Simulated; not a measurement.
# I2O2Cl2, r2SCAN: a self-consistent calculation at fixed positions

Program: an electronic-structure code (development build), plane waves with its own PAW datasets. The cell is a known structure type with other elements put in, at an estimated volume. It was generated, and needn't be a real material.

## Input

Lengths are in Å, energies in eV and positions fractional. Keys for the starting density, mixing and convergence are left out.

```yaml
crystal:
  lattice:
    - [4.003662, 0.0, 0.0]
    - [0.0, 3.570566, 0.0]
    - [0.0, 0.0, 8.552154]
  atoms:
    - { symbol: I, position: [0.0, 0.5, 0.113] }
    - { symbol: I, position: [0.5, 0.0, 0.887] }
    - { symbol: O, position: [0.0, 0.0, 0.98] }
    - { symbol: O, position: [0.5, 0.5, 0.02] }
    - { symbol: Cl, position: [0.0, 0.0, 0.336] }
    - { symbol: Cl, position: [0.5, 0.5, 0.664] }
kpoints:
  mp_grid: { grid: [5, 5, 2], shift: [0.0, 0.5, 0.0] }
magnetization:
  spin_polarized: false
scf:
  occupations: { method: fermi_dirac }
  lower_state_search: "off"
hamiltonian:
  pseudopotentials: { kind: paw }
  xc: r2scan
basis:
  ecutwfc: 500
```

## Result

- Free energy: -18349.0769 eV per cell, -3058.1795 eV per atom (its zero depends on the PAW datasets)
- Energy extrapolated to zero smearing: -18349.0395 eV per cell
- Valence electrons: 60
- k-points at the start of the run: 18
- Spin: not polarised

Electrons near each atom are the smooth valence density's integral over a sphere (radii in Å: I 1.40, O 0.95, Cl 1.28). The spheres may overlap, only waves up to 11 Å⁻¹ are summed, and the values aren't ionic charges.

| Atom | Electrons |
|---|---|
| I 1 | 15.26 |
| I 2 | 15.26 |
| O 3 | 5.78 |
| O 4 | 5.78 |
| Cl 5 | 6.20 |
| Cl 6 | 6.20 |

Long-wave Fourier components of the smooth valence density, as its integral over the cell times exp(-iG·r), in electrons:

| h k l | d, Å | Re | Im |
|---|---|---|---|
| 0 0 1 | 8.552 | 28.4 | 0.00 |
| 0 0 2 | 4.276 | 9.03 | 0.00 |
| 1 0 1 | 3.626 | 0.00 | -21.1 |
| 1 0 -1 | 3.626 | 0.00 | 21.1 |
| 0 1 1 | 3.295 | 0.00 | 8.38 |
| 0 1 -1 | 3.295 | 0.00 | -8.38 |
| 1 0 2 | 2.923 | 0.00 | -11.2 |
| 1 0 -2 | 2.923 | 0.00 | 11.2 |
| 0 0 3 | 2.851 | 4.36 | 0.00 |
| 0 1 2 | 2.741 | 0.00 | 25.7 |
| 0 1 -2 | 2.741 | 0.00 | -25.7 |
| 1 1 0 | 2.665 | -4.16 | 0.00 |
| 1 -1 0 | 2.665 | -4.16 | 0.00 |
| 1 1 1 | 2.544 | -7.95 | 0.00 |

This state isn't known to be the ground state.
